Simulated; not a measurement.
# Pd2, PBE: a self-consistent calculation at fixed positions

Program: an electronic-structure code (development build), plane waves with its own PAW datasets. The system is an isolated atom, molecule or cluster in a periodic box.

## Input

Lengths are in Å, energies in eV and positions fractional. Keys for the starting density, mixing and convergence are left out.

```yaml
crystal:
  lattice:
    - [7.382174, 0.0, 0.0]
    - [0.0, 10.065551, 0.0]
    - [0.0, 0.0, 10.463712]
  atoms:
    - { symbol: Pd, position: [0.427883, 0.073333, 0.549043] }
    - { symbol: Pd, position: [0.660544, 0.989539, 0.235657] }
kpoints:
  mp_grid: { grid: [1, 1, 1], shift: [0.0, 0.0, 0.0] }
magnetization:
  spin_polarized: false
scf:
  occupations: { method: fermi_dirac }
  lower_state_search: "off"
hamiltonian:
  pseudopotentials: { kind: paw }
  xc: pbe
basis:
  ecutwfc: 420
```

## Result

- Free energy: -13938.6484 eV per cell, -6969.3242 eV per atom (its zero depends on the PAW datasets)
- Energy extrapolated to zero smearing: -13938.5217 eV per cell
- Valence electrons: 36
- k-points at the start of the run: 1
- Spin: not polarised

Electrons near each atom are the smooth valence density's integral over a sphere (radii in Å: Pd 1.40). The spheres may overlap, only waves up to 11 Å⁻¹ are summed, and the values aren't ionic charges.

| Atom | Electrons |
|---|---|
| Pd 1 | 16.92 |
| Pd 2 | 16.92 |

Long-wave Fourier components of the smooth valence density, as its integral over the cell times exp(-iG·r), in electrons:

| h k l | d, Å | Re | Im |
|---|---|---|---|
| 0 0 1 | 10.464 | -15.0 | -12.0 |
| 0 1 0 | 10.066 | 32.7 | -6.54 |
| 1 0 0 | 7.382 | -23.9 | 6.80 |
| 0 1 1 | 7.254 | -9.41 | -4.89 |
| 0 1 -1 | 7.254 | -16.0 | 19.1 |
| 1 0 1 | 6.032 | 28.6 | 12.0 |
| 1 0 -1 | 6.032 | -2.62 | 3.69 |
| 1 1 0 | 5.953 | -25.4 | 13.1 |
| 1 -1 0 | 5.953 | -17.4 | 1.40 |
| 0 0 2 | 5.232 | -2.57 | -11.6 |
| 1 1 1 | 5.174 | 26.3 | 5.36 |
| 1 1 -1 | 5.174 | 1.51 | -3.39 |
| 1 -1 1 | 5.174 | 25.5 | 17.3 |
| 1 -1 -1 | 5.174 | -8.82 | 8.33 |

This state isn't known to be the ground state.
